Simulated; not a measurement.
# Ru4C8Ce4, r2SCAN: a self-consistent calculation at fixed positions

Program: an electronic-structure code (development build), plane waves with its own PAW datasets. The cell is a known structure type with other elements put in, then strained and with its atoms displaced. It was generated, and needn't be a real material.

## Input

Lengths are in Å, energies in eV and positions fractional. Keys for the starting density, mixing and convergence are left out.

```yaml
crystal:
  lattice:
    - [3.907731, -0.005403, 0.058289]
    - [-0.005403, 3.920604, 0.018823]
    - [0.226649, 0.073192, 15.217547]
  atoms:
    - { symbol: Ru, position: [0.14276, 0.150261, 0.601168] }
    - { symbol: Ru, position: [0.840797, 0.175734, 0.343255] }
    - { symbol: Ru, position: [0.853531, 0.874788, 0.081641] }
    - { symbol: Ru, position: [0.176926, 0.824128, 0.847915] }
    - { symbol: C, position: [0.142128, 0.180577, 0.460717] }
    - { symbol: C, position: [0.839739, 0.140747, 0.210442] }
    - { symbol: C, position: [0.855786, 0.834236, 0.95592] }
    - { symbol: C, position: [0.159628, 0.865313, 0.711794] }
    - { symbol: C, position: [0.114795, 0.641078, 0.62782] }
    - { symbol: C, position: [0.376196, 0.131236, 0.39315] }
    - { symbol: C, position: [0.853711, 0.33869, 0.138157] }
    - { symbol: C, position: [0.655177, 0.871602, 0.888848] }
    - { symbol: Ce, position: [0.356301, 0.363443, 0.998441] }
    - { symbol: Ce, position: [0.669433, 0.361415, 0.759809] }
    - { symbol: Ce, position: [0.638864, 0.625583, 0.495333] }
    - { symbol: Ce, position: [0.37065, 0.692083, 0.255635] }
kpoints:
  mp_grid: { grid: [5, 5, 2], shift: [0.0, 0.5, 0.5] }
magnetization:
  spin_polarized: false
scf:
  occupations: { method: fermi_dirac }
  lower_state_search: standard
hamiltonian:
  pseudopotentials: { kind: paw }
  xc: r2scan
basis:
  ecutwfc: 500
```

## Result

- Free energy: -51937.5749 eV per cell, -3246.0984 eV per atom (its zero depends on the PAW datasets)
- Energy extrapolated to zero smearing: -51937.3625 eV per cell
- Valence electrons: 144
- k-points at the start of the run: 25
- Spin: not polarised

Electrons near each atom are the smooth valence density's integral over a sphere (radii in Å: Ru 1.40, C 1.06, Ce 1.40). The spheres may overlap, only waves up to 11 Å⁻¹ are summed, and the values aren't ionic charges.

| Atom | Electrons |
|---|---|
| Ru 1 | 15.72 |
| Ru 2 | 15.70 |
| Ru 3 | 15.68 |
| Ru 4 | 15.77 |
| C 5 | 4.22 |
| C 6 | 4.31 |
| C 7 | 4.53 |
| C 8 | 3.98 |
| C 9 | 4.03 |
| C 10 | 4.30 |
| C 11 | 4.25 |
| C 12 | 4.45 |
| Ce 13 | 9.35 |
| Ce 14 | 9.31 |
| Ce 15 | 9.32 |
| Ce 16 | 9.31 |

Long-wave Fourier components of the smooth valence density, as its integral over the cell times exp(-iG·r), in electrons:

| h k l | d, Å | Re | Im |
|---|---|---|---|
| 0 0 1 | 15.212 | 1.47 | 1.16 |
| 0 0 2 | 7.606 | 2.04 | 3.66 |
| 0 0 3 | 5.071 | 3.60 | 0.56 |
| 0 1 0 | 3.921 | 17.5 | -0.84 |
| 1 0 0 | 3.906 | 17.0 | 1.24 |
| 1 0 1 | 3.811 | 20.5 | 7.82 |
| 0 1 1 | 3.805 | -5.61 | 19.0 |
| 0 0 4 | 3.803 | -11.6 | -21.1 |
| 0 1 -1 | 3.788 | 10.6 | 22.4 |
| 1 0 -1 | 3.757 | -20.6 | 4.46 |
| 1 0 2 | 3.518 | -0.20 | -9.54 |
| 0 1 2 | 3.499 | -2.03 | 2.62 |
| 0 1 -2 | 3.471 | 2.73 | -1.14 |
| 1 0 -2 | 3.433 | 0.86 | 10.0 |

This state isn't known to be the ground state.
